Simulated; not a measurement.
# Fe2O4Tl, LDA: a self-consistent calculation at fixed positions

Program: an electronic-structure code (development build), plane waves with its own PAW datasets. The cell is a crystal's, with a point defect. It was generated, and needn't be a real material.

## Input

Lengths are in Å, energies in eV and positions fractional. Keys for the starting density, mixing and convergence are left out.

```yaml
crystal:
  lattice:
    - [5.390695, -0.058656, 0.031938]
    - [-2.746145, 4.995439, 0.116775]
    - [0.061902, -3.176179, 4.965677]
  atoms:
    - { symbol: Fe, position: [0.391723, 0.760975, 0.110396], spin: 4, spin_axis: [0.10104, 0.68474, -0.72175] }
    - { symbol: Fe, position: [0.592166, 0.212224, 0.859965], spin: 4, spin_axis: [0.70572, 0.33321, 0.62524] }
    - { symbol: O, position: [0.535414, 0.047294, 0.512104] }
    - { symbol: O, position: [0.478741, 0.967432, 0.979709] }
    - { symbol: O, position: [0.000533, 0.462726, 0.97719] }
    - { symbol: O, position: [0.494069, 0.475303, 0.988818] }
    - { symbol: Tl, position: [0.86497, 0.740186, 0.640287] }
kpoints:
  mp_grid: { grid: [4, 4, 4], shift: [0.0, 0.0, 0.5] }
magnetization:
  noncollinear: true
  spin_orbit: false
scf:
  occupations: { method: fermi_dirac }
hamiltonian:
  pseudopotentials: { kind: paw }
  xc: lda
basis:
  ecutwfc: 420
```

## Result

- Free energy: -22203.0434 eV per cell, -3171.8633 eV per atom (its zero depends on the PAW datasets)
- Energy extrapolated to zero smearing: -22202.9717 eV per cell
- Valence electrons: 69
- k-points at the start of the run: 32
- Spin: spinor wavefunctions
- Total spin moment of the cell: about (-0.1, 0.1, -0.3) μB

Electrons near each atom are the smooth valence density's integral over a sphere (radii in Å: Fe 1.40, O 0.95, Tl 1.40). The spheres may overlap, only waves up to 11 Å⁻¹ are summed, and the values aren't ionic charges. The spin moments are the program's own, under a smooth weight round each atom that overlaps its neighbours', so an atom can show some of a neighbour's spin and they needn't add up to the total.

| Atom | Electrons | Spin moment (x, y, z), μB |
|---|---|---|
| Fe 1 | 17.38 | -0.87, 0.71, -2.19 |
| Fe 2 | 17.68 | 0.76, -0.62, 1.92 |
| O 3 | 5.56 | 0.05, -0.04, 0.13 |
| O 4 | 5.90 | -0.07, 0.06, -0.18 |
| O 5 | 5.59 | -0.02, 0.02, -0.06 |
| O 6 | 5.70 | 0.03, -0.03, 0.08 |
| Tl 7 | 11.06 | 0.00, 0.00, 0.00 |

Long-wave Fourier components of the smooth valence density, as its integral over the cell times exp(-iG·r), in electrons:

| h k l | d, Å | Re | Im |
|---|---|---|---|
| 0 0 1 | 5.048 | 23.8 | 11.8 |
| 0 1 -1 | 4.641 | -18.9 | -4.82 |
| 1 -1 0 | 4.577 | -22.7 | -5.47 |
| 1 0 0 | 4.529 | -25.7 | 6.25 |
| 0 1 0 | 4.255 | 3.26 | 6.89 |
| 1 -1 1 | 4.015 | 0.97 | 8.70 |
| 1 0 -1 | 3.926 | -2.58 | -9.75 |
| 1 0 1 | 3.000 | -28.9 | -5.30 |
| 1 -1 -1 | 2.990 | -28.8 | 4.53 |
| 0 1 -2 | 2.935 | -28.3 | -0.13 |
| 1 -2 1 | 2.846 | 27.7 | -0.15 |
| 1 1 -1 | 2.792 | 26.4 | -0.31 |
| 2 -1 0 | 2.695 | 27.0 | 1.75 |
| 0 1 1 | 2.649 | 4.51 | -0.68 |

This state isn't known to be the ground state.
